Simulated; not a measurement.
# IrF6Ba, r2SCAN: a self-consistent calculation at fixed positions

Program: an electronic-structure code (development build), plane waves with its own PAW datasets. The cell matches entry 2016268 of the Crystallography Open Database, at 1.025 times its volume per atom.

## Input

Lengths are in Å, energies in eV and positions fractional. Keys for the starting density, mixing and convergence are left out.

```yaml
crystal:
  lattice:
    - [3.72872899, 2.15278709, 2.4475364]
    - [-3.72872899, 2.15278709, 2.4475364]
    - [0.0, -4.3055641, 2.4475364]
  atoms:
    - { symbol: Ir, position: [0.0, 0.0, 0.0] }
    - { symbol: F, position: [0.2369, 0.3236, 0.9315] }
    - { symbol: F, position: [0.9315, 0.2369, 0.3236] }
    - { symbol: F, position: [0.3236, 0.9315, 0.2369] }
    - { symbol: F, position: [0.7631, 0.6764, 0.0685] }
    - { symbol: F, position: [0.0685, 0.7631, 0.6764] }
    - { symbol: F, position: [0.6764, 0.0685, 0.7631] }
    - { symbol: Ba, position: [0.5, 0.5001, 0.5] }
kpoints:
  mp_grid: { grid: [4, 4, 4], shift: [0.5, 0.5, 0.5] }
magnetization:
  spin_polarized: true
scf:
  occupations: { method: fermi_dirac, width: 0.0928 }
hamiltonian:
  pseudopotentials: { kind: paw }
  xc: r2scan
basis:
  ecutwfc: 500
```

## Result

- Free energy: -22776.0936 eV per cell, -2847.0117 eV per atom (its zero depends on the PAW datasets)
- Energy extrapolated to zero smearing: -22776.0720 eV per cell
- Valence electrons: 69
- k-points at the start of the run: 32
- Spin: collinear
- Total spin moment of the cell: about 1.0 μB

Electrons near each atom are the smooth valence density's integral over a sphere (radii in Å: Ir 1.40, F 0.96, Ba 1.40). The spheres may overlap, only waves up to 11 Å⁻¹ are summed, and the values aren't ionic charges. The spin moments are the program's own, from other spheres that don't overlap.

| Atom | Electrons | Spin moment, μB |
|---|---|---|
| Ir 1 | 16.40 | 0.52 |
| F 2 | 6.74 | 0.03 |
| F 3 | 6.74 | 0.04 |
| F 4 | 6.74 | 0.04 |
| F 5 | 6.74 | 0.03 |
| F 6 | 6.74 | 0.04 |
| F 7 | 6.74 | 0.04 |
| Ba 8 | 7.27 | 0.00 |

Long-wave Fourier components of the smooth valence density, as its integral over the cell times exp(-iG·r), in electrons:

| h k l | d, Å | Re | Im |
|---|---|---|---|
| 0 1 0 | 4.849 | 14.1 | 0.00 |
| 1 0 0 | 4.849 | 14.1 | 0.00 |
| 0 0 1 | 4.849 | 14.1 | 0.00 |
| 0 1 -1 | 3.729 | 13.0 | 0.00 |
| 1 0 -1 | 3.729 | 13.0 | 0.00 |
| 1 -1 0 | 3.729 | 13.0 | 0.00 |
| 1 1 0 | 3.192 | 8.65 | 0.00 |
| 0 1 1 | 3.192 | 8.69 | 0.00 |
| 1 0 1 | 3.192 | 8.73 | 0.00 |
| 1 1 -1 | 2.956 | 15.6 | 0.00 |
| 1 -1 1 | 2.956 | 15.6 | 0.00 |
| 1 -1 -1 | 2.956 | 15.6 | 0.00 |
| 1 1 1 | 2.447 | -23.2 | 0.00 |
| 0 2 0 | 2.425 | 0.81 | 0.00 |

This state isn't known to be the ground state.
